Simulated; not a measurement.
# Sb2Be2Na2, a composed functional: a self-consistent calculation at fixed positions

Program: an electronic-structure code (development build), plane waves with its own PAW datasets. The cell is strained, with displaced atoms. It was generated, and needn't be a real material.

## Input

Lengths are in Å, energies in eV and positions fractional. Keys for the starting density, mixing and convergence are left out.

```yaml
crystal:
  lattice:
    - [4.016498, -0.024763, -0.075635]
    - [-2.029695, 3.502381, 0.134403]
    - [-0.170105, 0.250829, 8.956097]
  atoms:
    - { symbol: Sb, position: [0.414094, 0.770517, 0.239188] }
    - { symbol: Sb, position: [0.724548, 0.280524, 0.747216] }
    - { symbol: Be, position: [0.244641, 0.579655, 0.769978] }
    - { symbol: Be, position: [0.631357, 0.326202, 0.240752] }
    - { symbol: Na, position: [0.987286, 0.044139, 0.008984] }
    - { symbol: Na, position: [0.021811, 0.990572, 0.493984] }
kpoints:
  mp_grid: { grid: [5, 5, 2], shift: [0.5, 0.5, 0.5] }
magnetization:
  spin_polarized: false
scf:
  occupations: { method: fermi_dirac, width: 0.0294 }
  lower_state_search: "off"
hamiltonian:
  pseudopotentials: { kind: paw }
  xc: { exchange: b88, correlation: lda }
basis:
  ecutwfc: 420
```

## Result

- Free energy: -16316.8306 eV per cell, -2719.4718 eV per atom (its zero depends on the PAW datasets)
- Energy extrapolated to zero smearing: -16316.8304 eV per cell
- Valence electrons: 52
- k-points at the start of the run: 25
- Spin: not polarised

Electrons near each atom are the smooth valence density's integral over a sphere (radii in Å: Sb 1.40, Be 1.31, Na 1.40). The spheres may overlap, only waves up to 11 Å⁻¹ are summed, and the values aren't ionic charges.

| Atom | Electrons |
|---|---|
| Sb 1 | 13.58 |
| Sb 2 | 13.62 |
| Be 3 | 2.60 |
| Be 4 | 2.30 |
| Na 5 | 8.36 |
| Na 6 | 8.25 |

Long-wave Fourier components of the smooth valence density, as the integral over the cell of the density times exp(-iG·r), in electrons:

| h k l | d, Å | Re | Im |
|---|---|---|---|
| 0 0 1 | 8.941 | 1.03 | -0.75 |
| 0 0 2 | 4.471 | -10.5 | -2.12 |
| 1 -1 0 | 3.495 | -3.03 | 5.52 |
| 0 1 0 | 3.486 | 12.1 | -1.76 |
| 1 0 0 | 3.463 | 3.32 | 4.15 |
| 1 -1 -1 | 3.324 | -10.4 | 8.22 |
| 0 1 1 | 3.310 | 17.9 | -5.60 |
| 1 0 -1 | 3.234 | 12.6 | -5.64 |
| 1 0 1 | 3.224 | -13.6 | 7.50 |
| 1 -1 1 | 3.191 | 8.89 | 0.59 |
| 0 1 -1 | 3.189 | -17.8 | 2.50 |
| 0 0 3 | 2.980 | -1.74 | -2.01 |
| 1 -1 -2 | 2.838 | 25.1 | -3.40 |
| 0 1 2 | 2.826 | 14.4 | -1.55 |

This state isn't known to be the ground state.
